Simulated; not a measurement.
# Gd2ScF6Li, r2SCAN: a self-consistent calculation at fixed positions

Program: an electronic-structure code (development build), plane waves with its own PAW datasets. The cell is a known structure type with other elements put in, at an estimated volume. It was generated, and needn't be a real material.

## Input

Lengths are in Å, energies in eV and positions fractional. Keys for the starting density, mixing and convergence are left out.

```yaml
crystal:
  lattice:
    - [0.0, 3.99883546, 3.99883546]
    - [3.99883546, 0.0, 3.99883546]
    - [3.99883546, 3.99883546, 0.0]
  atoms:
    - { symbol: Gd, position: [0.25, 0.25, 0.25], spin: 7.0 }
    - { symbol: Gd, position: [0.75, 0.75, 0.75], spin: -7.0 }
    - { symbol: Sc, position: [0.0, 0.0, 0.0], spin: 0.0 }
    - { symbol: F, position: [0.7658, 0.2342, 0.2342], spin: 0.0 }
    - { symbol: F, position: [0.2342, 0.7658, 0.2342], spin: 0.0 }
    - { symbol: F, position: [0.2342, 0.7658, 0.7658], spin: 0.0 }
    - { symbol: F, position: [0.7658, 0.2342, 0.7658], spin: 0.0 }
    - { symbol: F, position: [0.2342, 0.2342, 0.7658], spin: 0.0 }
    - { symbol: F, position: [0.7658, 0.7658, 0.2342], spin: 0.0 }
    - { symbol: Li, position: [0.5, 0.5, 0.5], spin: 0.0 }
kpoints:
  mp_grid: { grid: [4, 4, 4], shift: [0.0, 0.0, 0.0] }
magnetization:
  spin_polarized: true
scf:
  occupations: { method: fermi_dirac }
hamiltonian:
  pseudopotentials: { kind: paw }
  xc: r2scan
basis:
  ecutwfc: 500
```

## Result

- Free energy: -25906.5478 eV per cell, -2590.6548 eV per atom (its zero depends on the PAW datasets)
- Energy extrapolated to zero smearing: -25906.4389 eV per cell
- Valence electrons: 92
- k-points at the start of the run: 8
- Spin: collinear
- Total spin moment of the cell: about -17.2 μB

Electrons near each atom are the smooth valence density's integral over a sphere (radii in Å: Gd 1.40, Sc 1.40, F 0.96, Li 1.40). The spheres may overlap, only waves up to 11 Å⁻¹ are summed, and the values aren't ionic charges. The spin moments are the program's own, from other spheres that don't overlap.

| Atom | Electrons | Spin moment, μB |
|---|---|---|
| Gd 1 | 15.81 | -7.47 |
| Gd 2 | 15.81 | -7.47 |
| Sc 3 | 11.65 | -0.07 |
| F 4 | 6.80 | -0.03 |
| F 5 | 6.80 | -0.03 |
| F 6 | 6.80 | -0.03 |
| F 7 | 6.80 | -0.03 |
| F 8 | 6.80 | -0.03 |
| F 9 | 6.80 | -0.03 |
| Li 10 | 3.00 | -0.01 |

Long-wave Fourier components of the smooth valence density, as its integral over the cell times exp(-iG·r), in electrons:

| h k l | d, Å | Re | Im |
|---|---|---|---|
| 0 0 1 | 4.617 | 9.83 | 0.00 |
| 0 1 0 | 4.617 | 9.83 | 0.00 |
| 1 0 0 | 4.617 | 9.83 | 0.00 |
| 1 1 1 | 4.617 | 9.83 | 0.00 |
| 0 1 1 | 3.999 | -3.42 | 0.00 |
| 1 0 1 | 3.999 | -3.42 | 0.00 |
| 1 1 0 | 3.999 | -3.42 | 0.00 |
| 0 1 -1 | 2.828 | 17.5 | 0.00 |
| 1 0 -1 | 2.828 | 17.5 | 0.00 |
| 1 1 2 | 2.828 | 17.5 | 0.00 |
| 1 2 1 | 2.828 | 17.5 | 0.00 |
| 1 -1 0 | 2.828 | 17.5 | 0.00 |
| 2 1 1 | 2.828 | 17.5 | 0.00 |
| 0 1 2 | 2.411 | 2.64 | 0.00 |

This state isn't known to be the ground state.
